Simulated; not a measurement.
# Ba4Ge2Se8, a composed functional: a self-consistent calculation at fixed positions

Program: an electronic-structure code (development build), plane waves with its own PAW datasets. The cell is strained, with displaced atoms. It was generated, and needn't be a real material.

## Input

Lengths are in Å, energies in eV and positions fractional. Keys for the starting density, mixing and convergence are left out.

```yaml
crystal:
  lattice:
    - [6.9515, 0.326044, 0.153177]
    - [0.330611, 6.858371, 0.095864]
    - [-2.79832, -0.023027, 8.450979]
  atoms:
    - { symbol: Ba, position: [0.3097, 0.263629, 0.111227] }
    - { symbol: Ba, position: [0.737401, 0.746893, 0.944358] }
    - { symbol: Ba, position: [0.265205, 0.280987, 0.551668] }
    - { symbol: Ba, position: [0.795923, 0.77382, 0.461776] }
    - { symbol: Ge, position: [0.782852, 0.277368, 0.69612] }
    - { symbol: Ge, position: [0.192867, 0.728022, 0.27671] }
    - { symbol: Se, position: [0.604184, 0.254196, 0.423415] }
    - { symbol: Se, position: [0.352073, 0.731843, 0.547426] }
    - { symbol: Se, position: [0.996402, 0.493198, 0.208094] }
    - { symbol: Se, position: [0.992422, 0.001314, 0.782763] }
    - { symbol: Se, position: [0.032865, 0.499429, 0.782862] }
    - { symbol: Se, position: [0.002556, 0.036615, 0.240694] }
    - { symbol: Se, position: [0.5832, 0.258184, 0.865946] }
    - { symbol: Se, position: [0.457097, 0.739276, 0.133254] }
kpoints:
  mp_grid: { grid: [3, 3, 2], shift: [0.0, 0.5, 0.0] }
magnetization:
  spin_polarized: false
scf:
  occupations: { method: fermi_dirac, width: 0.0113 }
  lower_state_search: "off"
hamiltonian:
  pseudopotentials: { kind: paw }
  xc: { exchange: r2scan, correlation: pbe }
total_charge: -1
basis:
  ecutwfc: 500
```

## Result

- Free energy: -76292.0755 eV per cell, -5449.4340 eV per atom (its zero depends on the PAW datasets)
- Energy extrapolated to zero smearing: -76292.0733 eV per cell
- Valence electrons: 197
- k-points at the start of the run: 10
- Spin: not polarised

Electrons near each atom are the smooth valence density's integral over a sphere (radii in Å: Ba 1.40, Ge 1.40, Se 1.40). The spheres may overlap, only waves up to 11 Å⁻¹ are summed, and the values aren't ionic charges.

| Atom | Electrons |
|---|---|
| Ba 1 | 7.42 |
| Ba 2 | 7.41 |
| Ba 3 | 7.43 |
| Ba 4 | 7.35 |
| Ge 5 | 13.27 |
| Ge 6 | 13.32 |
| Se 7 | 15.24 |
| Se 8 | 15.14 |
| Se 9 | 15.40 |
| Se 10 | 15.21 |
| Se 11 | 15.18 |
| Se 12 | 15.18 |
| Se 13 | 15.19 |
| Se 14 | 15.15 |

Long-wave Fourier components of the smooth valence density, as its integral over the cell times exp(-iG·r), in electrons:

| h k l | d, Å | Re | Im |
|---|---|---|---|
| 0 0 1 | 8.509 | -4.97 | -4.95 |
| 0 1 0 | 6.834 | -9.22 | -4.16 |
| 1 0 0 | 6.623 | 16.2 | -0.92 |
| 1 0 -1 | 6.181 | 30.1 | 2.41 |
| 0 1 1 | 5.393 | 25.4 | 0.78 |
| 0 1 -1 | 5.265 | -28.2 | 2.61 |
| 1 1 0 | 5.008 | 30.2 | 9.52 |
| 1 1 -1 | 4.762 | -10.8 | -8.67 |
| 1 0 1 | 4.610 | -16.3 | 6.52 |
| 1 -1 0 | 4.538 | -25.8 | 2.49 |
| 1 -1 -1 | 4.425 | 5.76 | 4.78 |
| 0 0 2 | 4.254 | -37.8 | -0.20 |
| 1 0 -2 | 4.182 | -37.6 | 0.27 |
| 1 1 1 | 3.975 | -23.8 | -2.58 |

This state isn't known to be the ground state.
